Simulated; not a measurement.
# Pd4Si4Th2, PBE: a self-consistent calculation at fixed positions

Program: an electronic-structure code (development build), plane waves with its own PAW datasets. The cell is strained, with displaced atoms. It was generated, and needn't be a real material.

## Input

Lengths are in Å, energies in eV and positions fractional. Keys for the starting density, mixing and convergence are left out.

```yaml
crystal:
  lattice:
    - [-2.079826, 2.210483, 5.326643]
    - [4.177193, 0.048981, -0.01327]
    - [2.177788, 6.041858, -5.036442]
  atoms:
    - { symbol: Pd, position: [0.115127, 0.226782, 0.623386] }
    - { symbol: Pd, position: [0.601453, 0.252808, 0.132127] }
    - { symbol: Pd, position: [0.393195, 0.752463, 0.882661] }
    - { symbol: Pd, position: [0.859407, 0.769568, 0.362151] }
    - { symbol: Si, position: [0.060515, 0.367884, 0.311057] }
    - { symbol: Si, position: [0.552632, 0.356421, 0.80629] }
    - { symbol: Si, position: [0.441298, 0.602967, 0.200344] }
    - { symbol: Si, position: [0.920819, 0.620641, 0.68777] }
    - { symbol: Th, position: [0.003411, 0.998599, 0.00621] }
    - { symbol: Th, position: [0.495246, 0.975437, 0.509422] }
kpoints:
  mp_grid: { grid: [3, 5, 3], shift: [0.0, 0.5, 0.5] }
magnetization:
  spin_polarized: false
scf:
  occupations: { method: fermi_dirac }
  lower_state_search: "off"
hamiltonian:
  pseudopotentials: { kind: paw }
  xc: pbe
basis:
  ecutwfc: 420
```

## Result

- Free energy: -56910.6406 eV per cell, -5691.0641 eV per atom (its zero depends on the PAW datasets)
- Energy extrapolated to zero smearing: -56910.5649 eV per cell
- Valence electrons: 112
- k-points at the start of the run: 23
- Spin: not polarised

Electrons near each atom are the smooth valence density's integral over a sphere (radii in Å: Pd 1.40, Si 1.40, Th 1.40). The spheres may overlap, only waves up to 11 Å⁻¹ are summed, and the values aren't ionic charges.

| Atom | Electrons |
|---|---|
| Pd 1 | 17.56 |
| Pd 2 | 17.60 |
| Pd 3 | 17.55 |
| Pd 4 | 17.60 |
| Si 5 | 3.64 |
| Si 6 | 3.67 |
| Si 7 | 3.81 |
| Si 8 | 3.54 |
| Th 9 | 8.48 |
| Th 10 | 8.51 |

Long-wave Fourier components of the smooth valence density, as its integral over the cell times exp(-iG·r), in electrons:

| h k l | d, Å | Re | Im |
|---|---|---|---|
| 0 0 1 | 7.494 | 0.55 | -1.98 |
| 1 0 0 | 5.515 | -3.39 | 1.09 |
| 1 0 -1 | 5.238 | -45.1 | -2.13 |
| 1 0 1 | 3.925 | 4.35 | -0.43 |
| 1 -1 -1 | 3.889 | 6.48 | 0.06 |
| 0 1 0 | 3.869 | 9.86 | 0.55 |
| 0 0 2 | 3.747 | 3.83 | -1.20 |
| 0 1 1 | 3.718 | -1.85 | 1.60 |
| 1 -1 0 | 3.657 | 5.64 | 1.27 |
| 1 0 -2 | 3.636 | 1.71 | -2.43 |
| 1 -1 -2 | 3.278 | 3.48 | 3.34 |
| 0 1 -1 | 3.213 | -2.54 | 0.23 |
| 0 1 2 | 2.968 | -34.5 | 0.34 |
| 1 -1 1 | 2.898 | -34.0 | -3.34 |

This state isn't known to be the ground state.
